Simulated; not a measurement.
# Pb2Bi2Cl2O4, PBE: a self-consistent calculation at fixed positions

Program: an electronic-structure code (development build), plane waves with its own PAW datasets. The cell is a slab in vacuum. It was generated, and needn't be a real material.

## Input

Lengths are in Å, energies in eV and positions fractional. Keys for the starting density, mixing and convergence are left out.

```yaml
crystal:
  lattice:
    - [5.345168, 0.0, 0.0]
    - [0.024049, -5.415037, 0.0]
    - [0.0, 0.0, 21.98814247]
  atoms:
    - { symbol: Pb, position: [0.711201, 0.035939, 0.54683153] }
    - { symbol: Pb, position: [0.198754, 0.533005, 0.39330744] }
    - { symbol: Bi, position: [0.782696, 0.063056, 0.38657199] }
    - { symbol: Bi, position: [0.248672, 0.550828, 0.55419333] }
    - { symbol: Cl, position: [0.747345, 0.518018, 0.46885176] }
    - { symbol: Cl, position: [0.239762, 0.034528, 0.47581532] }
    - { symbol: O, position: [0.008145, 0.330467, 0.61086023] }
    - { symbol: O, position: [0.488912, 0.874605, 0.59896969] }
    - { symbol: O, position: [0.957662, 0.805809, 0.61342801] }
    - { symbol: O, position: [0.494419, 0.307145, 0.60640207] }
kpoints:
  mp_grid: { grid: [4, 4, 1], shift: [0.0, 0.0, 0.0] }
magnetization:
  spin_polarized: false
scf:
  occupations: { method: fermi_dirac }
  lower_state_search: "off"
hamiltonian:
  pseudopotentials: { kind: paw }
  xc: pbe
efield:
  axis: 3
  dipole_correction: true
  amplitude: -0.185
basis:
  ecutwfc: 420
```

## Result

- Free energy: -53023.0731 eV per cell, -5302.3073 eV per atom (its zero depends on the PAW datasets)
- Energy extrapolated to zero smearing: -53022.8791 eV per cell
- Valence electrons: 96
- k-points at the start of the run: 10
- Spin: not polarised

Electrons near each atom are the smooth valence density's integral over a sphere (radii in Å: Pb 1.40, Bi 1.40, Cl 1.28, O 0.95). The spheres may overlap, only waves up to 11 Å⁻¹ are summed, and the values aren't ionic charges.

| Atom | Electrons |
|---|---|
| Pb 1 | 12.25 |
| Pb 2 | 11.79 |
| Bi 3 | 12.64 |
| Bi 4 | 12.73 |
| Cl 5 | 6.18 |
| Cl 6 | 6.18 |
| O 7 | 5.32 |
| O 8 | 5.56 |
| O 9 | 5.29 |
| O 10 | 5.40 |

Long-wave Fourier components of the smooth valence density, as the integral over the cell of the density times exp(-iG·r), in electrons:

| h k l | d, Å | Re | Im |
|---|---|---|---|
| 0 0 1 | 21.988 | -81.3 | 3.44 |
| 0 0 2 | 10.994 | 44.4 | -7.83 |
| 0 0 3 | 7.329 | -2.96 | 12.5 |
| 0 0 4 | 5.497 | -25.8 | -15.3 |
| 0 1 0 | 5.415 | 0.90 | -2.62 |
| 1 0 0 | 5.345 | 3.48 | 0.73 |
| 0 1 1 | 5.258 | -2.16 | 1.61 |
| 0 1 -1 | 5.258 | 0.90 | 2.01 |
| 1 0 1 | 5.194 | -0.14 | -4.29 |
| 1 0 -1 | 5.194 | -3.52 | 3.98 |
| 0 1 2 | 4.858 | 2.45 | -0.12 |
| 0 1 -2 | 4.858 | -2.19 | 0.29 |
| 1 0 2 | 4.807 | -4.42 | 5.82 |
| 1 0 -2 | 4.807 | 0.45 | -7.92 |

This state isn't known to be the ground state.
